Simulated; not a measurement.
# Sr3O6Zn3, PBE: a self-consistent calculation at fixed positions

Program: an electronic-structure code (development build), plane waves with its own PAW datasets. The cell is a known structure type with other elements put in, then strained and with its atoms displaced. It was generated, and needn't be a real material.

## Input

Lengths are in Å, energies in eV and positions fractional. Keys for the starting density, mixing and convergence are left out.

```yaml
crystal:
  lattice:
    - [5.918315, 0.141358, 0.056394]
    - [-2.836738, 5.138212, -0.011153]
    - [0.064519, 0.022517, 6.4889]
  atoms:
    - { symbol: Sr, position: [0.353115, 0.045506, 0.333835] }
    - { symbol: Sr, position: [0.01304, 0.355669, 0.658048] }
    - { symbol: Sr, position: [0.694086, 0.678159, 0.997705] }
    - { symbol: O, position: [0.717692, 0.144584, 0.044421] }
    - { symbol: O, position: [0.902117, 0.615343, 0.368989] }
    - { symbol: O, position: [0.403852, 0.33094, 0.722813] }
    - { symbol: O, position: [0.135092, 0.724202, 0.955128] }
    - { symbol: O, position: [0.545913, 0.842715, 0.652674] }
    - { symbol: O, position: [0.262382, 0.402782, 0.291399] }
    - { symbol: Zn, position: [0.429614, 0.006219, 0.863739] }
    - { symbol: Zn, position: [0.96967, 0.404512, 0.146768] }
    - { symbol: Zn, position: [0.574788, 0.581795, 0.50024] }
kpoints:
  mp_grid: { grid: [4, 4, 3], shift: [0.0, 0.5, 0.5] }
magnetization:
  spin_polarized: false
scf:
  occupations: { method: fermi_dirac, width: 0.0173 }
  lower_state_search: "off"
hamiltonian:
  pseudopotentials: { kind: paw }
  xc: pbe
basis:
  ecutwfc: 420
```

## Result

- Free energy: -24002.2857 eV per cell, -2000.1905 eV per atom (its zero depends on the PAW datasets)
- Energy extrapolated to zero smearing: -24002.2857 eV per cell
- Valence electrons: 102
- k-points at the start of the run: 24
- Spin: not polarised

Electrons near each atom are the smooth valence density's integral over a sphere (radii in Å: Sr 1.40, O 0.95, Zn 1.40). The spheres may overlap, only waves up to 11 Å⁻¹ are summed, and the values aren't ionic charges.

| Atom | Electrons |
|---|---|
| Sr 1 | 8.04 |
| Sr 2 | 8.03 |
| Sr 3 | 8.01 |
| O 4 | 5.75 |
| O 5 | 5.60 |
| O 6 | 5.61 |
| O 7 | 5.66 |
| O 8 | 5.65 |
| O 9 | 5.62 |
| Zn 10 | 11.99 |
| Zn 11 | 12.30 |
| Zn 12 | 11.84 |

Long-wave Fourier components of the smooth valence density, as the integral over the cell of the density times exp(-iG·r), in electrons:

| h k l | d, Å | Re | Im |
|---|---|---|---|
| 0 0 1 | 6.488 | 3.78 | 0.12 |
| 1 0 0 | 5.249 | -11.4 | -0.12 |
| 0 1 0 | 5.204 | -13.9 | -0.94 |
| 1 -1 0 | 5.040 | -11.7 | -0.39 |
| 1 0 1 | 4.121 | 10.1 | -12.9 |
| 0 1 1 | 4.072 | 7.57 | 9.57 |
| 0 1 -1 | 4.048 | 14.7 | -12.4 |
| 1 0 -1 | 4.041 | 6.09 | 18.4 |
| 1 -1 1 | 4.006 | -23.3 | -1.26 |
| 1 -1 -1 | 3.954 | -16.9 | -2.88 |
| 0 0 2 | 3.244 | 3.12 | 1.21 |
| 1 1 0 | 3.056 | -24.5 | -12.8 |
| 2 -1 0 | 2.956 | -21.5 | 8.54 |
| 1 -2 0 | 2.933 | -23.7 | -15.3 |

This state isn't known to be the ground state.
